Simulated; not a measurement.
# MnBr2, PBE with spin-orbit coupling: a self-consistent calculation at fixed positions

Program: an electronic-structure code (development build), plane waves with its own PAW datasets. The cell is strained, with displaced atoms. It was generated, and needn't be a real material.

## Input

Lengths are in Å, energies in eV and positions fractional. Keys for the starting density, mixing and convergence are left out.

```yaml
crystal:
  lattice:
    - [3.868742, 0.032832, -0.017649]
    - [-1.905938, 3.357148, 0.000228]
    - [-0.028599, -0.016086, 6.283373]
  atoms:
    - { symbol: Mn, position: [0.001114, 0.991379, 0.997272], spin: 4.5, spin_axis: [-0.00455, -0.00256, 0.99999] }
    - { symbol: Br, position: [0.328123, 0.663514, 0.251885] }
    - { symbol: Br, position: [0.688459, 0.330805, 0.743685] }
kpoints:
  mp_grid: { grid: [5, 5, 3], shift: [0.0, 0.0, 0.0] }
magnetization:
  noncollinear: true
  spin_orbit: true
scf:
  occupations: { method: fermi_dirac }
hamiltonian:
  pseudopotentials: { kind: paw_fr }
  xc: pbe
basis:
  ecutwfc: 420
```

## Result

- Free energy: -9468.3531 eV per cell, -3156.1177 eV per atom (its zero depends on the PAW datasets)
- Energy extrapolated to zero smearing: -9468.3530 eV per cell
- Valence electrons: 29
- k-points at the start of the run: 75
- Spin: spinor wavefunctions
- Total spin moment of the cell: about (-3.5, -2.2, 2.9) μB

Electrons near each atom are the smooth valence density's integral over a sphere (radii in Å: Mn 1.40, Br 1.40). The spheres may overlap, only waves up to 11 Å⁻¹ are summed, and the values aren't ionic charges. The spin moments are the program's own, under a smooth weight round each atom that overlaps its neighbours', so an atom can show some of a neighbour's spin and they needn't add up to the total.

| Atom | Electrons | Spin moment (x, y, z), μB |
|---|---|---|
| Mn 1 | 13.75 | -2.89, -1.83, 2.40 |
| Br 2 | 6.08 | -0.07, -0.05, 0.06 |
| Br 3 | 6.08 | -0.07, -0.05, 0.06 |

Long-wave Fourier components of the smooth valence density, as its integral over the cell times exp(-iG·r), in electrons:

| h k l | d, Å | Re | Im |
|---|---|---|---|
| 0 0 1 | 6.283 | 13.1 | 0.22 |
| 1 0 0 | 3.380 | 8.01 | 0.08 |
| 0 1 0 | 3.373 | 7.44 | 0.53 |
| 1 -1 0 | 3.332 | 6.97 | -0.39 |
| 0 0 2 | 3.142 | 4.37 | 0.19 |
| 1 0 -1 | 2.990 | 15.4 | -0.59 |
| 0 1 -1 | 2.978 | 5.40 | 0.36 |
| 0 1 1 | 2.966 | 15.1 | 0.88 |
| 1 0 1 | 2.964 | 5.20 | 0.30 |
| 1 -1 -1 | 2.950 | 5.68 | -0.42 |
| 1 -1 1 | 2.937 | 14.7 | -0.70 |
| 1 0 -2 | 2.313 | 9.83 | -0.45 |
| 0 1 -2 | 2.305 | 10.1 | 0.16 |
| 0 1 2 | 2.293 | 9.91 | 0.82 |

This state isn't known to be the ground state.
